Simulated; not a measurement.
# Be10Au2Cr2S4, PBE: a self-consistent calculation at fixed positions

Program: an electronic-structure code (development build), plane waves with its own PAW datasets. The cell is a stack of two films. It was generated, and needn't be a real material.

## Input

Lengths are in Å, energies in eV and positions fractional. Keys for the starting density, mixing and convergence are left out.

```yaml
crystal:
  lattice:
    - [2.921616, -0.001179, 0.005379]
    - [0.880305, 3.288614, 0.024918]
    - [0.046398, 0.175589, 24.948947]
  atoms:
    - { symbol: Be, position: [0.647747, 0.238014, 0.059685] }
    - { symbol: Be, position: [0.201643, 0.241892, 0.125348] }
    - { symbol: Be, position: [0.758829, 0.195444, 0.194838] }
    - { symbol: Be, position: [0.129791, 0.257793, 0.265315] }
    - { symbol: Be, position: [0.672498, 0.180067, 0.33513] }
    - { symbol: Be, position: [0.690161, 0.676858, 0.010836] }
    - { symbol: Be, position: [0.188115, 0.696851, 0.080663] }
    - { symbol: Be, position: [0.674962, 0.688361, 0.152398] }
    - { symbol: Be, position: [0.174184, 0.70926, 0.213634] }
    - { symbol: Be, position: [0.673853, 0.70892, 0.285537] }
    - { symbol: Au, position: [0.349856, 0.210145, 0.615519] }
    - { symbol: Au, position: [0.95501, 0.903192, 0.931672] }
    - { symbol: Cr, position: [0.964942, 0.870929, 0.450546] }
    - { symbol: Cr, position: [0.664061, 0.592865, 0.768482] }
    - { symbol: S, position: [0.674206, 0.539142, 0.397861] }
    - { symbol: S, position: [0.33702, 0.192702, 0.71389] }
    - { symbol: S, position: [0.3565, 0.197743, 0.50456] }
    - { symbol: S, position: [0.027881, 0.864397, 0.823364] }
kpoints:
  mp_grid: { grid: [6, 6, 1], shift: [0.0, 0.5, 0.0] }
magnetization:
  spin_polarized: false
scf:
  occupations: { method: fermi_dirac }
  lower_state_search: "off"
hamiltonian:
  pseudopotentials: { kind: paw }
  xc: pbe
basis:
  ecutwfc: 420
```

## Result

- Free energy: -37583.8879 eV per cell, -2087.9938 eV per atom (its zero depends on the PAW datasets)
- Energy extrapolated to zero smearing: -37583.7173 eV per cell
- Valence electrons: 110
- k-points at the start of the run: 18
- Spin: not polarised

Electrons near each atom are the smooth valence density's integral over a sphere (radii in Å: Be 1.31, Au 1.40, Cr 1.40, S 1.32). The spheres may overlap, only waves up to 11 Å⁻¹ are summed, and the values aren't ionic charges.

| Atom | Electrons |
|---|---|
| Be 1 | 2.24 |
| Be 2 | 2.42 |
| Be 3 | 2.46 |
| Be 4 | 2.37 |
| Be 5 | 2.12 |
| Be 6 | 1.89 |
| Be 7 | 2.41 |
| Be 8 | 2.45 |
| Be 9 | 2.43 |
| Be 10 | 2.16 |
| Au 11 | 17.67 |
| Au 12 | 17.70 |
| Cr 13 | 13.91 |
| Cr 14 | 13.79 |
| S 15 | 5.66 |
| S 16 | 5.39 |
| S 17 | 5.38 |
| S 18 | 5.47 |

Long-wave Fourier components of the smooth valence density, as its integral over the cell times exp(-iG·r), in electrons:

| h k l | d, Å | Re | Im |
|---|---|---|---|
| 0 0 1 | 24.947 | -10.4 | 23.5 |
| 0 0 2 | 12.473 | 6.82 | 7.91 |
| 0 0 3 | 8.316 | -2.39 | -1.15 |
| 0 0 4 | 6.237 | -0.11 | 17.6 |
| 0 0 5 | 4.989 | 9.97 | 2.58 |
| 0 0 6 | 4.158 | -25.2 | 33.7 |
| 0 0 7 | 3.564 | -18.6 | -19.9 |
| 0 1 0 | 3.289 | 12.3 | 4.98 |
| 0 1 1 | 3.267 | 3.36 | 14.6 |
| 0 1 -1 | 3.255 | -1.73 | 12.9 |
| 0 1 2 | 3.191 | -7.67 | 8.30 |
| 0 1 -2 | 3.169 | 43.8 | -2.74 |
| 0 0 8 | 3.118 | -2.55 | 0.98 |
| 0 1 3 | 3.073 | 12.8 | 4.10 |

This state isn't known to be the ground state.
